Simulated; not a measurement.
# Ce4As4S4, RPBE: a self-consistent calculation at fixed positions

Program: an electronic-structure code (development build), plane waves with its own PAW datasets. The cell is a known structure type with other elements put in, then strained and with its atoms displaced. It was generated, and needn't be a real material.

## Input

Lengths are in Å, energies in eV and positions fractional. Keys for the starting density, mixing and convergence are left out.

```yaml
crystal:
  lattice:
    - [17.743101, 0.006132, -0.036687]
    - [0.001381, 3.951004, -0.008514]
    - [-0.008374, -0.008629, 3.960014]
  atoms:
    - { symbol: Ce, position: [0.36238, 0.214371, 0.238299] }
    - { symbol: Ce, position: [0.150481, 0.622827, 0.730576] }
    - { symbol: Ce, position: [0.85702, 0.233829, 0.310222] }
    - { symbol: Ce, position: [0.648535, 0.767517, 0.791631] }
    - { symbol: As, position: [0.499512, 0.249935, 0.756649] }
    - { symbol: As, position: [0.99495, 0.820918, 0.271446] }
    - { symbol: As, position: [0.013007, 0.282781, 0.73945] }
    - { symbol: As, position: [0.494983, 0.740242, 0.213648] }
    - { symbol: S, position: [0.186364, 0.215841, 0.26981] }
    - { symbol: S, position: [0.295615, 0.827959, 0.790157] }
    - { symbol: S, position: [0.668099, 0.209362, 0.298872] }
    - { symbol: S, position: [0.819179, 0.772477, 0.705838] }
kpoints:
  mp_grid: { grid: [1, 5, 5], shift: [0.5, 0.5, 0.0] }
magnetization:
  spin_polarized: false
scf:
  occupations: { method: gaussian, width: 0.0109 }
  lower_state_search: "off"
hamiltonian:
  pseudopotentials: { kind: paw }
  xc: rpbe
basis:
  ecutwfc: 420
```

## Result

- Free energy: -49426.8041 eV per cell, -4118.9003 eV per atom (its zero depends on the PAW datasets)
- Energy extrapolated to zero smearing: -49426.8026 eV per cell
- Valence electrons: 132
- k-points at the start of the run: 13
- Spin: not polarised

Electrons near each atom are the smooth valence density's integral over a sphere (radii in Å: Ce 1.40, As 1.40, S 1.32). The spheres may overlap, only waves up to 11 Å⁻¹ are summed, and the values aren't ionic charges.

| Atom | Electrons |
|---|---|
| Ce 1 | 9.33 |
| Ce 2 | 9.44 |
| Ce 3 | 9.39 |
| Ce 4 | 9.34 |
| As 5 | 13.98 |
| As 6 | 13.95 |
| As 7 | 13.99 |
| As 8 | 14.00 |
| S 9 | 5.47 |
| S 10 | 5.43 |
| S 11 | 5.44 |
| S 12 | 5.48 |

Long-wave Fourier components of the smooth valence density, as its integral over the cell times exp(-iG·r), in electrons:

| h k l | d, Å | Re | Im |
|---|---|---|---|
| 1 0 0 | 17.743 | -0.26 | -1.70 |
| 2 0 0 | 8.871 | 31.4 | -1.33 |
| 3 0 0 | 5.914 | -1.64 | -0.25 |
| 4 0 0 | 4.436 | 21.1 | 2.35 |
| 0 0 1 | 3.960 | -2.06 | 0.51 |
| 0 1 0 | 3.951 | 4.23 | -3.04 |
| 1 0 -1 | 3.868 | -9.97 | -3.83 |
| 1 0 1 | 3.861 | -8.18 | -1.71 |
| 1 1 0 | 3.857 | -3.44 | 2.13 |
| 1 -1 0 | 3.856 | 1.80 | 4.01 |
| 2 0 -1 | 3.622 | -14.2 | 0.66 |
| 2 0 1 | 3.611 | 17.6 | -3.38 |
| 2 1 0 | 3.610 | 8.40 | 3.74 |
| 2 -1 0 | 3.608 | -8.41 | 8.33 |

This state isn't known to be the ground state.
